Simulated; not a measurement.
# Al2CdBi4, a composed functional: a self-consistent calculation at fixed positions

Program: an electronic-structure code (development build), plane waves with its own PAW datasets. The cell is a known structure type with other elements put in, at an estimated volume. It was generated, and needn't be a real material.

## Input

Lengths are in Å, energies in eV and positions fractional. Keys for the starting density, mixing and convergence are left out.

```yaml
crystal:
  lattice:
    - [0.0, 5.972214, 0.0]
    - [5.972214, 0.0, 0.0]
    - [2.986107, 2.986107, -6.082249]
  atoms:
    - { symbol: Al, position: [0.5, 0.5, 0.0] }
    - { symbol: Cd, position: [0.0, 0.0, 0.0] }
    - { symbol: Al, position: [0.75, 0.25, 0.5] }
    - { symbol: Bi, position: [0.375, 0.375, 0.75] }
    - { symbol: Bi, position: [0.625, 0.125, 0.25] }
    - { symbol: Bi, position: [0.875, 0.875, 0.75] }
    - { symbol: Bi, position: [0.125, 0.625, 0.25] }
kpoints:
  mp_grid: { grid: [4, 4, 3], shift: [0.0, 0.0, 0.0] }
magnetization:
  spin_polarized: false
scf:
  occupations: { method: fermi_dirac }
  lower_state_search: "off"
hamiltonian:
  pseudopotentials: { kind: paw }
  xc: { exchange: r2scan, correlation: pbe }
basis:
  ecutwfc: 500
```

## Result

- Free energy: -58981.8134 eV per cell, -8425.9733 eV per atom (its zero depends on the PAW datasets)
- Energy extrapolated to zero smearing: -58981.7542 eV per cell
- Valence electrons: 86
- k-points at the start of the run: 26
- Spin: not polarised

Electrons near each atom are the smooth valence density's integral over a sphere (radii in Å: Al 1.40, Cd 1.40, Bi 1.40). The spheres may overlap, only waves up to 11 Å⁻¹ are summed, and the values aren't ionic charges.

| Atom | Electrons |
|---|---|
| Al 1 | 2.28 |
| Cd 2 | 19.13 |
| Al 3 | 2.27 |
| Bi 4 | 13.02 |
| Bi 5 | 13.02 |
| Bi 6 | 13.02 |
| Bi 7 | 13.02 |

Long-wave Fourier components of the smooth valence density, as its integral over the cell times exp(-iG·r), in electrons:

| h k l | d, Å | Re | Im |
|---|---|---|---|
| 0 0 1 | 6.082 | 17.9 | 0.00 |
| 0 1 0 | 5.361 | 15.6 | -1.77 |
| 0 1 1 | 5.361 | 15.6 | 1.77 |
| 1 0 0 | 5.361 | 15.6 | 1.77 |
| 1 0 1 | 5.361 | 15.6 | -1.77 |
| 1 1 1 | 4.223 | 16.1 | 0.00 |
| 1 -1 0 | 4.223 | 16.1 | 0.00 |
| 1 1 0 | 3.469 | 16.3 | 36.4 |
| 1 1 2 | 3.469 | 16.3 | -36.4 |
| 1 -1 1 | 3.469 | 16.3 | 36.4 |
| 1 -1 -1 | 3.469 | 16.3 | -36.4 |
| 0 1 2 | 3.355 | 13.6 | -0.74 |
| 0 1 -1 | 3.355 | 13.6 | 0.74 |
| 1 0 2 | 3.355 | 13.6 | 0.74 |

This state isn't known to be the ground state.
